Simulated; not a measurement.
# Fe2Sb2, PBE: a self-consistent calculation at fixed positions

Program: an electronic-structure code (development build), plane waves with its own PAW datasets. The cell is a known structure type with other elements put in, at an estimated volume. It was generated, and needn't be a real material.

## Input

Lengths are in Å, energies in eV and positions fractional. Keys for the starting density, mixing and convergence are left out.

```yaml
crystal:
  lattice:
    - [5.48918302, 2.74459151, 2.74459151]
    - [2.74459151, 5.48918302, 2.74459151]
    - [2.74459151, 2.74459151, 5.48918302]
  atoms:
    - { symbol: Fe, position: [0.0, 0.0, 0.0], spin: 4.0 }
    - { symbol: Fe, position: [0.5, 0.5, 0.5], spin: 4.0 }
    - { symbol: Sb, position: [0.25, 0.25, 0.25] }
    - { symbol: Sb, position: [0.75, 0.75, 0.75] }
kpoints:
  mp_grid: { grid: [5, 5, 5], shift: [0.5, 0.5, 0.5] }
magnetization:
  spin_polarized: true
scf:
  occupations: { method: fermi_dirac }
hamiltonian:
  pseudopotentials: { kind: paw }
  xc: pbe
basis:
  ecutwfc: 420
```

## Result

- Free energy: -21928.2077 eV per cell, -5482.0519 eV per atom (its zero depends on the PAW datasets)
- Energy extrapolated to zero smearing: -21928.0792 eV per cell
- Valence electrons: 62
- k-points at the start of the run: 19
- Spin: collinear
- Total spin moment of the cell: about 5.2 μB

Electrons near each atom are the smooth valence density's integral over a sphere (radii in Å: Fe 1.40, Sb 1.40). The spheres may overlap, only waves up to 11 Å⁻¹ are summed, and the values aren't ionic charges. The spin moments are the program's own, from other spheres that don't overlap.

| Atom | Electrons | Spin moment, μB |
|---|---|---|
| Fe 1 | 15.37 | 2.65 |
| Fe 2 | 15.37 | 2.65 |
| Sb 3 | 13.15 | -0.04 |
| Sb 4 | 13.15 | -0.04 |

Long-wave Fourier components of the smooth valence density, as its integral over the cell times exp(-iG·r), in electrons:

| h k l | d, Å | Re | Im |
|---|---|---|---|
| 0 1 1 | 3.169 | 4.96 | 0.00 |
| 1 0 1 | 3.169 | 4.96 | 0.00 |
| 1 1 0 | 3.169 | 4.96 | 0.00 |
| 2 2 2 | 3.169 | 4.97 | 0.00 |
| 1 1 2 | 2.745 | 37.9 | 0.00 |
| 1 2 1 | 2.745 | 37.9 | 0.00 |
| 2 1 1 | 2.745 | 37.9 | 0.00 |
| 0 1 -1 | 1.941 | 27.6 | 0.00 |
| 1 0 -1 | 1.941 | 27.6 | 0.00 |
| 1 -1 0 | 1.941 | 27.6 | 0.00 |
| 2 3 3 | 1.941 | 27.6 | 0.00 |
| 3 2 3 | 1.941 | 27.6 | 0.00 |
| 3 3 2 | 1.941 | 27.6 | 0.00 |
| 0 0 2 | 1.655 | 4.59 | 0.00 |

This state isn't known to be the ground state.
